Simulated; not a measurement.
# Ho2P2O8, a composed functional: a self-consistent calculation at fixed positions

Program: an electronic-structure code (development build), plane waves with its own PAW datasets. The cell is a slab in vacuum. It was generated, and needn't be a real material.

## Input

Lengths are in Å, energies in eV and positions fractional. Keys for the starting density, mixing and convergence are left out.

```yaml
crystal:
  lattice:
    - [5.88016, 0.0, 0.0]
    - [1.570911, -5.452906, 0.0]
    - [0.0, 0.0, 11.782585]
  atoms:
    - { symbol: Ho, position: [0.070988, 0.568738, 0.142074] }
    - { symbol: Ho, position: [0.474624, 0.947511, 0.230973] }
    - { symbol: P, position: [0.720423, 0.207607, 0.051937] }
    - { symbol: P, position: [0.843652, 0.369041, 0.317056] }
    - { symbol: O, position: [0.776311, 0.943834, 0.095393] }
    - { symbol: O, position: [0.326817, 0.841391, 0.082724] }
    - { symbol: O, position: [0.471649, 0.284971, 0.089927] }
    - { symbol: O, position: [0.680162, 0.182974, 0.32441] }
    - { symbol: O, position: [0.753839, 0.594904, 0.260113] }
    - { symbol: O, position: [0.87552, 0.350439, 0.065535] }
    - { symbol: O, position: [0.122658, 0.225284, 0.264189] }
    - { symbol: O, position: [0.239417, 0.698936, 0.292836] }
kpoints:
  mp_grid: { grid: [3, 4, 1], shift: [0.0, 0.0, 0.0] }
magnetization:
  spin_polarized: false
scf:
  occupations: { method: fermi_dirac }
  lower_state_search: "off"
hamiltonian:
  pseudopotentials: { kind: paw }
  xc: { exchange: b88, correlation: lda }
basis:
  ecutwfc: 420
```

## Result

- Free energy: -29015.6601 eV per cell, -2417.9717 eV per atom (its zero depends on the PAW datasets)
- Energy extrapolated to zero smearing: -29015.0226 eV per cell
- Valence electrons: 100
- k-points at the start of the run: 7
- Spin: not polarised

Electrons near each atom are the smooth valence density's integral over a sphere (radii in Å: Ho 1.40, P 1.39, O 0.95). The spheres may overlap, only waves up to 11 Å⁻¹ are summed, and the values aren't ionic charges.

| Atom | Electrons |
|---|---|
| Ho 1 | 19.00 |
| Ho 2 | 19.05 |
| P 3 | 9.46 |
| P 4 | 7.77 |
| O 5 | 5.92 |
| O 6 | 5.49 |
| O 7 | 5.94 |
| O 8 | 5.76 |
| O 9 | 6.09 |
| O 10 | 6.09 |
| O 11 | 5.73 |
| O 12 | 5.47 |

Long-wave Fourier components of the smooth valence density, as its integral over the cell times exp(-iG·r), in electrons:

| h k l | d, Å | Re | Im |
|---|---|---|---|
| 0 0 1 | 11.783 | 32.7 | -76.0 |
| 0 0 2 | 5.891 | -29.1 | -31.7 |
| 1 0 0 | 5.650 | -1.40 | 0.03 |
| 0 1 0 | 5.453 | -0.09 | 2.14 |
| 1 0 1 | 5.095 | 1.64 | 2.07 |
| 1 0 -1 | 5.095 | 7.29 | -4.18 |
| 0 1 1 | 4.949 | 1.54 | 0.15 |
| 0 1 -1 | 4.949 | -8.67 | 3.03 |
| 1 1 0 | 4.614 | -17.1 | 1.48 |
| 1 1 1 | 4.296 | -7.78 | 25.3 |
| 1 1 -1 | 4.296 | -4.88 | -10.8 |
| 1 0 2 | 4.078 | 1.62 | -0.38 |
| 1 0 -2 | 4.078 | 13.3 | 12.9 |
| 0 1 2 | 4.002 | 1.73 | -2.95 |

This state isn't known to be the ground state.
